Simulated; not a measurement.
# Ni4CeZn, PBE: a self-consistent calculation at fixed positions

Program: an electronic-structure code (development build), plane waves with its own PAW datasets. The cell is a known structure type with other elements put in, then strained and with its atoms displaced. It was generated, and needn't be a real material.

## Input

Lengths are in Å, energies in eV and positions fractional. Keys for the starting density, mixing and convergence are left out.

```yaml
crystal:
  lattice:
    - [-0.032885, 3.435085, 3.474579]
    - [3.464403, -0.017266, 3.45896]
    - [3.460719, 3.415781, -0.013582]
  atoms:
    - { symbol: Ni, position: [0.621069, 0.624933, 0.623635] }
    - { symbol: Ni, position: [0.109963, 0.635016, 0.630657] }
    - { symbol: Ni, position: [0.618578, 0.625278, 0.121374] }
    - { symbol: Ni, position: [0.645496, 0.101374, 0.623437] }
    - { symbol: Ce, position: [0.247924, 0.238095, 0.238519] }
    - { symbol: Zn, position: [0.001835, 0.991418, 0.014437] }
kpoints:
  mp_grid: { grid: [5, 5, 5], shift: [0.5, 0.5, 0.0] }
magnetization:
  spin_polarized: false
scf:
  occupations: { method: fermi_dirac }
  lower_state_search: "off"
hamiltonian:
  pseudopotentials: { kind: paw }
  xc: pbe
basis:
  ecutwfc: 420
```

## Result

- Free energy: -33255.7725 eV per cell, -5542.6287 eV per atom (its zero depends on the PAW datasets)
- Energy extrapolated to zero smearing: -33255.7045 eV per cell
- Valence electrons: 96
- k-points at the start of the run: 63
- Spin: not polarised

Electrons near each atom are the smooth valence density's integral over a sphere (radii in Å: Ni 1.38, Ce 1.40, Zn 1.40). The spheres may overlap, only waves up to 11 Å⁻¹ are summed, and the values aren't ionic charges.

| Atom | Electrons |
|---|---|
| Ni 1 | 17.93 |
| Ni 2 | 17.96 |
| Ni 3 | 17.95 |
| Ni 4 | 17.96 |
| Ce 5 | 9.48 |
| Zn 6 | 11.24 |

Long-wave Fourier components of the smooth valence density, as its integral over the cell times exp(-iG·r), in electrons:

| h k l | d, Å | Re | Im |
|---|---|---|---|
| 1 0 0 | 4.024 | -10.1 | 16.3 |
| 0 1 0 | 4.000 | -9.25 | 17.7 |
| 0 0 1 | 3.994 | -11.0 | 14.3 |
| 1 1 1 | 3.973 | -12.4 | -15.9 |
| 0 1 1 | 3.479 | -0.48 | -1.30 |
| 1 1 0 | 3.474 | 3.57 | -0.12 |
| 1 0 1 | 3.434 | 0.38 | -1.35 |
| 1 0 -1 | 2.468 | 10.4 | -2.88 |
| 1 -1 0 | 2.457 | 11.0 | 1.57 |
| 1 2 1 | 2.448 | 10.4 | -1.94 |
| 2 1 1 | 2.443 | 10.2 | -1.72 |
| 0 1 -1 | 2.441 | 10.3 | -0.73 |
| 1 1 2 | 2.431 | 10.1 | -1.89 |
| 1 -1 -1 | 2.106 | 22.5 | 16.2 |

This state isn't known to be the ground state.
